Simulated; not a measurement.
# B4I2La4, PBE with spin-orbit coupling: a self-consistent calculation at fixed positions

Program: an electronic-structure code (development build), plane waves with its own PAW datasets. The cell is a known structure type with other elements put in, then strained and with its atoms displaced. It was generated, and needn't be a real material.

## Input

Lengths are in Å, energies in eV and positions fractional. Keys for the starting density, mixing and convergence are left out.

```yaml
crystal:
  lattice:
    - [4.120463, -0.046334, 0.002134]
    - [-2.100358, 3.590296, -0.024778]
    - [0.008592, -0.110256, 16.464579]
  atoms:
    - { symbol: B, position: [0.65607, 0.316626, 0.00842] }
    - { symbol: B, position: [0.3147, 0.6513, 0.504993] }
    - { symbol: B, position: [0.683174, 0.336298, 0.493669] }
    - { symbol: B, position: [0.349678, 0.69875, 0.992443] }
    - { symbol: I, position: [0.349986, 0.657762, 0.254565] }
    - { symbol: I, position: [0.658866, 0.313531, 0.750011] }
    - { symbol: La, position: [0.993086, 0.003832, 0.130145] }
    - { symbol: La, position: [0.993112, 0.016661, 0.618447] }
    - { symbol: La, position: [0.003108, 0.003489, 0.380407] }
    - { symbol: La, position: [0.976625, 0.970931, 0.879083] }
kpoints:
  mp_grid: { grid: [5, 5, 2], shift: [0.0, 0.5, 0.0] }
magnetization:
  noncollinear: true
  spin_orbit: true
scf:
  occupations: { method: fermi_dirac }
hamiltonian:
  pseudopotentials: { kind: paw_fr }
  xc: pbe
basis:
  ecutwfc: 420
```

## Result

- Free energy: -40678.4638 eV per cell, -4067.8464 eV per atom (its zero depends on the PAW datasets)
- Energy extrapolated to zero smearing: -40678.3881 eV per cell
- Valence electrons: 90
- k-points at the start of the run: 26
- Spin: spinor wavefunctions, with every site's spin moment under 0.01 μB

Electrons near each atom are the smooth valence density's integral over a sphere (radii in Å: B 1.15, I 1.40, La 1.40). The spheres may overlap, only waves up to 11 Å⁻¹ are summed, and the values aren't ionic charges.

| Atom | Electrons |
|---|---|
| B 1 | 2.23 |
| B 2 | 2.27 |
| B 3 | 2.27 |
| B 4 | 2.24 |
| I 5 | 15.28 |
| I 6 | 15.24 |
| La 7 | 8.22 |
| La 8 | 8.22 |
| La 9 | 8.24 |
| La 10 | 8.21 |

Long-wave Fourier components of the smooth valence density, as its integral over the cell times exp(-iG·r), in electrons:

| h k l | d, Å | Re | Im |
|---|---|---|---|
| 0 0 1 | 16.463 | -1.09 | -0.53 |
| 0 0 2 | 8.232 | -18.9 | 0.94 |
| 0 0 3 | 5.488 | -0.20 | 0.93 |
| 0 0 4 | 4.116 | 8.26 | -0.16 |
| 1 -1 0 | 3.603 | 6.38 | 2.24 |
| 0 1 0 | 3.566 | 6.58 | -0.84 |
| 1 0 0 | 3.533 | 4.06 | 1.50 |
| 1 -1 1 | 3.525 | 19.5 | -3.58 |
| 1 -1 -1 | 3.514 | -19.9 | 1.79 |
| 0 1 -1 | 3.495 | -18.8 | -0.59 |
| 0 1 1 | 3.476 | 19.6 | 2.41 |
| 1 0 -1 | 3.459 | 18.2 | 0.65 |
| 1 0 1 | 3.450 | -19.5 | 1.15 |
| 1 -1 2 | 3.309 | 7.64 | -1.31 |

This state isn't known to be the ground state.
